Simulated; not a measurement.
# Ru2Sc2, PBE: a self-consistent calculation at fixed positions

Program: an electronic-structure code (development build), plane waves with its own PAW datasets. The cell is a crystal's, with a point defect. It was generated, and needn't be a real material.

## Input

Lengths are in Å, energies in eV and positions fractional. Keys for the starting density, mixing and convergence are left out.

```yaml
crystal:
  lattice:
    - [6.676514, -0.006399, 0.059304]
    - [-0.0032, 3.188658, 0.003355]
    - [0.029652, 0.003355, 3.286688]
  atoms:
    - { symbol: Ru, position: [0.227369, 0.562142, 0.522345] }
    - { symbol: Sc, position: [0.746998, 0.525118, 0.574225] }
    - { symbol: Ru, position: [0.997772, 0.035615, 0.929951] }
    - { symbol: Sc, position: [0.505495, 0.044739, 0.00397] }
kpoints:
  mp_grid: { grid: [3, 6, 6], shift: [0.5, 0.5, 0.5] }
magnetization:
  spin_polarized: false
scf:
  occupations: { method: fermi_dirac }
  lower_state_search: "off"
hamiltonian:
  pseudopotentials: { kind: paw }
  xc: pbe
basis:
  ecutwfc: 420
```

## Result

- Free energy: -16027.8938 eV per cell, -4006.9734 eV per atom (its zero depends on the PAW datasets)
- Energy extrapolated to zero smearing: -16027.7859 eV per cell
- Valence electrons: 54
- k-points at the start of the run: 54
- Spin: not polarised

Electrons near each atom are the smooth valence density's integral over a sphere (radii in Å: Ru 1.40, Sc 1.40). The spheres may overlap, only waves up to 11 Å⁻¹ are summed, and the values aren't ionic charges.

| Atom | Electrons |
|---|---|
| Ru 1 | 14.98 |
| Sc 2 | 9.96 |
| Ru 3 | 15.08 |
| Sc 4 | 9.80 |

Long-wave Fourier components of the smooth valence density, as its integral over the cell times exp(-iG·r), in electrons:

| h k l | d, Å | Re | Im |
|---|---|---|---|
| 1 0 0 | 6.676 | 6.56 | -4.02 |
| 2 0 0 | 3.338 | 0.36 | -3.23 |
| 0 0 1 | 3.286 | -0.18 | 8.88 |
| 0 1 0 | 3.189 | 0.32 | 0.84 |
| 1 0 1 | 2.970 | -0.46 | 8.47 |
| 1 0 -1 | 2.928 | 2.66 | -0.32 |
| 1 -1 0 | 2.880 | -0.54 | 2.67 |
| 1 1 0 | 2.875 | 4.69 | 2.88 |
| 2 0 1 | 2.363 | 23.3 | 1.79 |
| 2 0 -1 | 2.321 | 22.4 | 2.26 |
| 2 -1 0 | 2.308 | 22.0 | 8.22 |
| 2 1 0 | 2.303 | 23.4 | -4.37 |
| 0 1 1 | 2.291 | 21.5 | -6.33 |
| 0 1 -1 | 2.286 | 21.6 | -5.87 |

This state isn't known to be the ground state.
